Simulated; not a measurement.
# Tm2Co4, PBE: a self-consistent calculation at fixed positions

Program: an electronic-structure code (development build), plane waves with its own PAW datasets. The cell is strained, with displaced atoms. It was generated, and needn't be a real material.

## Input

Lengths are in Å, energies in eV and positions fractional. Keys for the starting density, mixing and convergence are left out.

```yaml
crystal:
  lattice:
    - [-0.054881, 3.605802, 3.563314]
    - [3.529187, -0.078736, 3.587169]
    - [3.488258, 3.588727, -0.037807]
  atoms:
    - { symbol: Tm, position: [0.066769, 0.980459, 0.986703] }
    - { symbol: Tm, position: [0.270893, 0.249926, 0.246624] }
    - { symbol: Co, position: [0.632208, 0.591105, 0.650918] }
    - { symbol: Co, position: [0.147922, 0.564948, 0.598268] }
    - { symbol: Co, position: [0.608873, 0.617162, 0.154662] }
    - { symbol: Co, position: [0.589307, 0.176858, 0.623572] }
kpoints:
  mp_grid: { grid: [4, 4, 4], shift: [0.0, 0.5, 0.5] }
magnetization:
  spin_polarized: false
scf:
  occupations: { method: fermi_dirac }
  lower_state_search: "off"
hamiltonian:
  pseudopotentials: { kind: paw }
  xc: pbe
basis:
  ecutwfc: 420
```

## Result

- Free energy: -46326.7572 eV per cell, -7721.1262 eV per atom (its zero depends on the PAW datasets)
- Energy extrapolated to zero smearing: -46326.2693 eV per cell
- Valence electrons: 114
- k-points at the start of the run: 32
- Spin: not polarised

Electrons near each atom are the smooth valence density's integral over a sphere (radii in Å: Tm 1.40, Co 1.39). The spheres may overlap, only waves up to 11 Å⁻¹ are summed, and the values aren't ionic charges.

| Atom | Electrons |
|---|---|
| Tm 1 | 21.08 |
| Tm 2 | 21.14 |
| Co 3 | 16.79 |
| Co 4 | 16.99 |
| Co 5 | 16.80 |
| Co 6 | 16.93 |

Long-wave Fourier components of the smooth valence density, as its integral over the cell times exp(-iG·r), in electrons:

| h k l | d, Å | Re | Im |
|---|---|---|---|
| 0 1 0 | 4.198 | -11.4 | -5.93 |
| 1 0 0 | 4.162 | -10.1 | -9.96 |
| 0 0 1 | 4.135 | -3.55 | 1.36 |
| 1 1 1 | 4.078 | 3.12 | -7.74 |
| 1 0 1 | 3.635 | 0.29 | -3.21 |
| 1 1 0 | 3.594 | 1.94 | -2.91 |
| 0 1 1 | 3.535 | 13.5 | 4.34 |
| 0 1 -1 | 2.578 | 28.4 | 8.01 |
| 1 -1 0 | 2.569 | 29.2 | -11.9 |
| 2 1 1 | 2.534 | 25.3 | -11.9 |
| 1 0 -1 | 2.526 | 26.9 | -4.89 |
| 1 2 1 | 2.515 | 25.9 | 7.52 |
| 1 1 2 | 2.501 | 26.3 | 6.40 |
| 1 -1 1 | 2.210 | 27.0 | -28.5 |

This state isn't known to be the ground state.
